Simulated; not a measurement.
# SiLiAl, r2SCAN: a self-consistent calculation at fixed positions

Program: an electronic-structure code (development build), plane waves with its own PAW datasets. The cell is a crystal's, with a point defect. It was generated, and needn't be a real material.

## Input

Lengths are in Å, energies in eV and positions fractional. Keys for the starting density, mixing and convergence are left out.

```yaml
crystal:
  lattice:
    - [0.091655, 2.972727, 2.979602]
    - [3.022475, -0.025183, 3.096439]
    - [2.968189, 3.035278, 0.029104]
  atoms:
    - { symbol: Si, position: [0.557779, 0.480149, 0.531441] }
    - { symbol: Li, position: [0.689191, 0.752024, 0.787977] }
    - { symbol: Al, position: [0.223075, 0.222578, 0.30989] }
kpoints:
  mp_grid: { grid: [5, 5, 5], shift: [0.5, 0.5, 0.0] }
magnetization:
  spin_polarized: false
scf:
  occupations: { method: fermi_dirac }
  lower_state_search: "off"
hamiltonian:
  pseudopotentials: { kind: paw }
  xc: r2scan
basis:
  ecutwfc: 500
```

## Result

- Free energy: -1384.7754 eV per cell, -461.5918 eV per atom (its zero depends on the PAW datasets)
- Energy extrapolated to zero smearing: -1384.7737 eV per cell
- Valence electrons: 10
- k-points at the start of the run: 63
- Spin: not polarised

Electrons near each atom are the smooth valence density's integral over a sphere (radii in Å: Si 1.40, Li 1.40, Al 1.40). The spheres may overlap, only waves up to 11 Å⁻¹ are summed, and the values aren't ionic charges.

| Atom | Electrons |
|---|---|
| Si 1 | 3.48 |
| Li 2 | 2.90 |
| Al 3 | 2.11 |

Long-wave Fourier components of the smooth valence density, as its integral over the cell times exp(-iG·r), in electrons:

| h k l | d, Å | Re | Im |
|---|---|---|---|
| 0 1 0 | 3.534 | -1.52 | 0.95 |
| 1 1 1 | 3.497 | -1.16 | -0.44 |
| 0 0 1 | 3.449 | -1.39 | 1.50 |
| 1 0 0 | 3.355 | -2.02 | 1.69 |
| 1 1 0 | 3.020 | -1.08 | -1.15 |
| 1 0 1 | 3.015 | -1.35 | -0.83 |
| 0 1 1 | 2.947 | -1.13 | 0.48 |
| 0 1 -1 | 2.166 | 1.58 | 0.36 |
| 1 2 1 | 2.163 | 1.58 | 0.14 |
| 1 1 2 | 2.122 | 1.52 | -0.19 |
| 2 1 1 | 2.103 | 1.24 | 0.72 |
| 1 -1 0 | 2.093 | 1.25 | 0.59 |
| 1 0 -1 | 2.059 | 1.11 | 0.82 |
| 1 2 0 | 1.855 | 0.69 | -1.43 |

This state isn't known to be the ground state.
